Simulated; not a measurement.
# O2Sb4Mg4Mn4, PBE +U: a self-consistent calculation at fixed positions

Program: an electronic-structure code (development build), plane waves with its own PAW datasets. The cell is a known structure type with other elements put in, then strained and with its atoms displaced. It was generated, and needn't be a real material.

## Input

Lengths are in Å, energies in eV and positions fractional. Keys for the starting density, mixing and convergence are left out.

```yaml
crystal:
  lattice:
    - [4.2662, -0.055912, -0.024413]
    - [-2.181521, 3.710277, -0.029498]
    - [-0.103873, -0.204893, 17.634699]
  atoms:
    - { symbol: O, position: [0.357247, 0.629679, 0.750115] }
    - { symbol: O, position: [0.647187, 0.325931, 0.261419] }
    - { symbol: Sb, position: [0.338388, 0.671268, 0.379724] }
    - { symbol: Sb, position: [0.642134, 0.27768, 0.881789] }
    - { symbol: Sb, position: [0.314638, 0.669769, 0.115995] }
    - { symbol: Sb, position: [0.646084, 0.336471, 0.609158] }
    - { symbol: Mg, position: [0.996857, 0.000546, 0.240625] }
    - { symbol: Mg, position: [0.021473, 0.003532, 0.756528] }
    - { symbol: Mg, position: [0.01161, 0.041864, 0.005527] }
    - { symbol: Mg, position: [0.016448, 0.983984, 0.497388] }
    - { symbol: Mn, position: [0.359598, 0.623146, 0.653198] }
    - { symbol: Mn, position: [0.677317, 0.339345, 0.147532] }
    - { symbol: Mn, position: [0.406855, 0.71595, 0.857476] }
    - { symbol: Mn, position: [0.671156, 0.33552, 0.350111] }
kpoints:
  mp_grid: { grid: [5, 5, 1], shift: [0.0, 0.5, 0.0] }
magnetization:
  spin_polarized: true
scf:
  occupations: { method: fermi_dirac }
hamiltonian:
  pseudopotentials: { kind: paw }
  xc: pbe
  hubbard:
    projectors: all-electron-ortho-atomic
    sites: [{ species: Mn, l: d, u_eff: 3.12 }]
basis:
  ecutwfc: 420
```

## Result

- Free energy: -50353.0473 eV per cell, -3596.6462 eV per atom (its zero depends on the PAW datasets)
- Energy extrapolated to zero smearing: -50352.9737 eV per cell
- Valence electrons: 172
- k-points at the start of the run: 13
- Spin: collinear
- Total spin moment of the cell: about 0.0 μB

Electrons near each atom are the smooth valence density's integral over a sphere (radii in Å: O 0.95, Sb 1.40, Mg 1.40, Mn 1.40). The spheres may overlap, only waves up to 11 Å⁻¹ are summed, and the values aren't ionic charges. The spin moments are the program's own, from other spheres that don't overlap.

| Atom | Electrons | Spin moment, μB |
|---|---|---|
| O 1 | 5.80 | -0.02 |
| O 2 | 5.93 | 0.05 |
| Sb 3 | 13.41 | -0.03 |
| Sb 4 | 13.60 | 0.00 |
| Sb 5 | 13.44 | 0.01 |
| Sb 6 | 13.41 | 0.02 |
| Mg 7 | 8.75 | 0.03 |
| Mg 8 | 8.76 | 0.00 |
| Mg 9 | 8.68 | 0.01 |
| Mg 10 | 8.68 | 0.01 |
| Mn 11 | 15.17 | -3.12 |
| Mn 12 | 14.57 | -3.49 |
| Mn 13 | 14.93 | 3.35 |
| Mn 14 | 15.79 | 2.73 |

Long-wave Fourier components of the smooth valence density, as its integral over the cell times exp(-iG·r), in electrons:

| h k l | d, Å | Re | Im |
|---|---|---|---|
| 0 0 1 | 17.630 | 1.24 | -1.20 |
| 0 0 2 | 8.815 | -21.5 | 0.86 |
| 0 0 3 | 5.877 | -1.44 | 0.01 |
| 0 0 4 | 4.408 | -43.3 | -3.05 |
| 1 -1 0 | 3.733 | -12.2 | 1.92 |
| 0 1 0 | 3.681 | -15.3 | -3.47 |
| 1 -1 1 | 3.653 | -23.2 | 12.0 |
| 1 -1 -1 | 3.651 | 14.5 | -2.65 |
| 1 0 0 | 3.649 | -25.5 | 1.06 |
| 0 1 -1 | 3.620 | 20.5 | -2.18 |
| 1 0 -1 | 3.588 | -14.2 | 7.63 |
| 0 1 1 | 3.586 | -7.83 | 1.01 |
| 1 0 1 | 3.558 | 14.9 | -7.27 |
| 0 0 5 | 3.526 | -2.16 | 1.44 |

This state isn't known to be the ground state.
